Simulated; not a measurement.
# Ni4Te4S4, r2SCAN with spin-orbit coupling: a self-consistent calculation at fixed positions

Program: an electronic-structure code (development build), plane waves with its own PAW datasets. The cell is a known structure type with other elements put in, then strained and with its atoms displaced. It was generated, and needn't be a real material.

## Input

Lengths are in Å, energies in eV and positions fractional. Keys for the starting density, mixing and convergence are left out.

```yaml
crystal:
  lattice:
    - [0.036192, 4.803513, 4.741741]
    - [4.819239, 0.063592, 4.714341]
    - [4.837423, 4.794296, 0.045409]
  atoms:
    - { symbol: Ni, position: [0.093944, 0.114855, 0.079457] }
    - { symbol: Ni, position: [0.085319, 0.111614, 0.740922] }
    - { symbol: Ni, position: [0.696753, 0.129353, 0.064489] }
    - { symbol: Ni, position: [0.106061, 0.736804, 0.052539] }
    - { symbol: Te, position: [0.379662, 0.377231, 0.377383] }
    - { symbol: Te, position: [0.400717, 0.33742, 0.893309] }
    - { symbol: Te, position: [0.878323, 0.376706, 0.34848] }
    - { symbol: Te, position: [0.33408, 0.882581, 0.405586] }
    - { symbol: S, position: [0.843055, 0.850182, 0.89286] }
    - { symbol: S, position: [0.848503, 0.835706, 0.436337] }
    - { symbol: S, position: [0.404222, 0.886783, 0.860011] }
    - { symbol: S, position: [0.852307, 0.452737, 0.844377] }
kpoints:
  mp_grid: { grid: [4, 4, 4], shift: [0.0, 0.0, 0.5] }
magnetization:
  noncollinear: true
  spin_orbit: true
scf:
  occupations: { method: fermi_dirac }
hamiltonian:
  pseudopotentials: { kind: paw_fr }
  xc: r2scan
basis:
  ecutwfc: 500
```

## Result

- Free energy: -54929.5450 eV per cell, -4577.4621 eV per atom (its zero depends on the PAW datasets)
- Energy extrapolated to zero smearing: -54929.4058 eV per cell
- Valence electrons: 160
- k-points at the start of the run: 32
- Spin: spinor wavefunctions, with every site's spin moment under 0.01 μB

Electrons near each atom are the smooth valence density's integral over a sphere (radii in Å: Ni 1.38, Te 1.40, S 1.32). The spheres may overlap, only waves up to 11 Å⁻¹ are summed, and the values aren't ionic charges.

| Atom | Electrons |
|---|---|
| Ni 1 | 18.03 |
| Ni 2 | 18.11 |
| Ni 3 | 18.09 |
| Ni 4 | 18.06 |
| Te 5 | 13.99 |
| Te 6 | 14.16 |
| Te 7 | 13.99 |
| Te 8 | 13.95 |
| S 9 | 5.38 |
| S 10 | 5.17 |
| S 11 | 5.46 |
| S 12 | 5.32 |

Long-wave Fourier components of the smooth valence density, as its integral over the cell times exp(-iG·r), in electrons:

| h k l | d, Å | Re | Im |
|---|---|---|---|
| 1 1 1 | 5.553 | 21.5 | 19.4 |
| 1 0 0 | 5.497 | 21.9 | -22.4 |
| 0 0 1 | 5.482 | 31.1 | -13.9 |
| 0 1 0 | 5.455 | 22.8 | -28.3 |
| 0 1 1 | 4.810 | 19.3 | -1.24 |
| 1 0 1 | 4.766 | 19.5 | 2.94 |
| 1 1 0 | 4.705 | 21.4 | -2.95 |
| 1 1 2 | 3.405 | 11.2 | 15.2 |
| 2 1 1 | 3.374 | 5.60 | -3.70 |
| 1 2 1 | 3.370 | 6.85 | 1.26 |
| 1 -1 0 | 3.367 | 5.79 | -9.05 |
| 1 0 -1 | 3.357 | 9.64 | -0.70 |
| 0 1 -1 | 3.323 | 13.1 | -12.5 |
| 1 2 2 | 2.908 | 9.05 | 23.7 |

This state isn't known to be the ground state.
